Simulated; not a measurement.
# B2Co3Hf, r2SCAN: a self-consistent calculation at fixed positions

Program: an electronic-structure code (development build), plane waves with its own PAW datasets. The cell is strained, with displaced atoms. It was generated, and needn't be a real material.

## Input

Lengths are in Å, energies in eV and positions fractional. Keys for the starting density, mixing and convergence are left out.

```yaml
crystal:
  lattice:
    - [2.328648, 4.135349, -0.022605]
    - [-2.375957, 4.162663, -0.036449]
    - [0.008684, -0.021387, 2.973708]
  atoms:
    - { symbol: B, position: [0.361901, 0.283051, 0.03751] }
    - { symbol: B, position: [0.647845, 0.676577, 0.99471] }
    - { symbol: Co, position: [0.488456, 0.509408, 0.507766] }
    - { symbol: Co, position: [0.485321, 0.011395, 0.51054] }
    - { symbol: Co, position: [0.019446, 0.513915, 0.534284] }
    - { symbol: Hf, position: [0.010959, 0.002481, 0.994241] }
kpoints:
  mp_grid: { grid: [5, 5, 6], shift: [0.0, 0.5, 0.5] }
magnetization:
  spin_polarized: false
scf:
  occupations: { method: fermi_dirac }
  lower_state_search: "off"
hamiltonian:
  pseudopotentials: { kind: paw }
  xc: r2scan
basis:
  ecutwfc: 500
```

## Result

- Free energy: -31443.0233 eV per cell, -5240.5039 eV per atom (its zero depends on the PAW datasets)
- Energy extrapolated to zero smearing: -31442.9794 eV per cell
- Valence electrons: 83
- k-points at the start of the run: 75
- Spin: not polarised

Electrons near each atom are the smooth valence density's integral over a sphere (radii in Å: B 1.15, Co 1.39, Hf 1.40). The spheres may overlap, only waves up to 11 Å⁻¹ are summed, and the values aren't ionic charges.

| Atom | Electrons |
|---|---|
| B 1 | 3.52 |
| B 2 | 3.22 |
| Co 3 | 17.80 |
| Co 4 | 18.15 |
| Co 5 | 17.72 |
| Hf 6 | 24.14 |

Long-wave Fourier components of the smooth valence density, as its integral over the cell times exp(-iG·r), in electrons:

| h k l | d, Å | Re | Im |
|---|---|---|---|
| 1 1 0 | 4.149 | 4.35 | 0.94 |
| 0 1 0 | 4.112 | 4.95 | 0.58 |
| 1 0 0 | 4.072 | 3.64 | -5.47 |
| 0 0 1 | 2.973 | -17.5 | 4.50 |
| 1 1 -1 | 2.433 | 24.6 | -1.68 |
| 0 1 -1 | 2.424 | 25.4 | 0.52 |
| 1 0 -1 | 2.404 | 24.5 | 0.42 |
| 1 1 1 | 2.401 | 23.9 | -5.37 |
| 1 0 1 | 2.399 | 24.9 | 3.94 |
| 1 2 0 | 2.396 | 4.63 | -3.15 |
| 0 1 1 | 2.396 | 24.3 | -2.71 |
| 2 1 0 | 2.372 | 5.58 | 1.80 |
| 1 -1 0 | 2.352 | 5.00 | -1.04 |
| 2 2 0 | 2.074 | 40.6 | -5.61 |

This state isn't known to be the ground state.
